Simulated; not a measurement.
# SnCs2Cl6Na, BLYP: a self-consistent calculation at fixed positions

Program: an electronic-structure code (development build), plane waves with its own PAW datasets. The cell is a known structure type with other elements put in, at an estimated volume. It was generated, and needn't be a real material.

## Input

Lengths are in Å, energies in eV and positions fractional. Keys for the starting density, mixing and convergence are left out.

```yaml
crystal:
  lattice:
    - [0.0, 5.312557, 5.312557]
    - [5.312557, 0.0, 5.312557]
    - [5.312557, 5.312557, 0.0]
  atoms:
    - { symbol: Sn, position: [0.5, 0.5, 0.5] }
    - { symbol: Cs, position: [0.25, 0.25, 0.25] }
    - { symbol: Cs, position: [0.75, 0.75, 0.75] }
    - { symbol: Cl, position: [0.73859, 0.26141, 0.26141] }
    - { symbol: Cl, position: [0.26141, 0.73859, 0.26141] }
    - { symbol: Cl, position: [0.26141, 0.73859, 0.73859] }
    - { symbol: Cl, position: [0.73859, 0.26141, 0.73859] }
    - { symbol: Cl, position: [0.26141, 0.26141, 0.73859] }
    - { symbol: Cl, position: [0.73859, 0.73859, 0.26141] }
    - { symbol: Na, position: [0.0, 0.0, 0.0] }
kpoints:
  mp_grid: { grid: [3, 3, 3], shift: [0.0, 0.0, 0.0] }
magnetization:
  spin_polarized: false
scf:
  occupations: { method: methfessel_paxton, width: 0.0321 }
  lower_state_search: "off"
hamiltonian:
  pseudopotentials: { kind: paw }
  xc: blyp
basis:
  ecutwfc: 420
```

## Result

- Free energy: -25431.8382 eV per cell, -2543.1838 eV per atom (its zero depends on the PAW datasets)
- Energy extrapolated to zero smearing: -25431.8378 eV per cell
- Valence electrons: 83
- k-points at the start of the run: 4
- Spin: not polarised

Electrons near each atom are the smooth valence density's integral over a sphere (radii in Å: Sn 1.40, Cs 1.40, Cl 1.28, Na 1.40). The spheres may overlap, only waves up to 11 Å⁻¹ are summed, and the values aren't ionic charges.

| Atom | Electrons |
|---|---|
| Sn 1 | 12.20 |
| Cs 2 | 6.67 |
| Cs 3 | 6.67 |
| Cl 4 | 6.24 |
| Cl 5 | 6.24 |
| Cl 6 | 6.24 |
| Cl 7 | 6.24 |
| Cl 8 | 6.24 |
| Cl 9 | 6.24 |
| Na 10 | 8.28 |

Long-wave Fourier components of the smooth valence density, as its integral over the cell times exp(-iG·r), in electrons:

| h k l | d, Å | Re | Im |
|---|---|---|---|
| 0 0 1 | 6.134 | -6.30 | 0.00 |
| 0 1 0 | 6.134 | -6.30 | 0.00 |
| 1 0 0 | 6.134 | -6.30 | 0.00 |
| 1 1 1 | 6.134 | -6.30 | 0.00 |
| 0 1 1 | 5.313 | 18.5 | 0.00 |
| 1 0 1 | 5.313 | 18.5 | 0.00 |
| 1 1 0 | 5.313 | 18.5 | 0.00 |
| 1 -1 0 | 3.756 | 16.2 | 0.00 |
| 1 2 1 | 3.756 | 16.2 | 0.00 |
| 2 1 1 | 3.756 | 16.2 | 0.00 |
| 0 1 -1 | 3.756 | 16.2 | 0.00 |
| 1 0 -1 | 3.756 | 16.2 | 0.00 |
| 1 1 2 | 3.756 | 16.2 | 0.00 |
| 1 -1 1 | 3.204 | -1.15 | 0.00 |

This state isn't known to be the ground state.
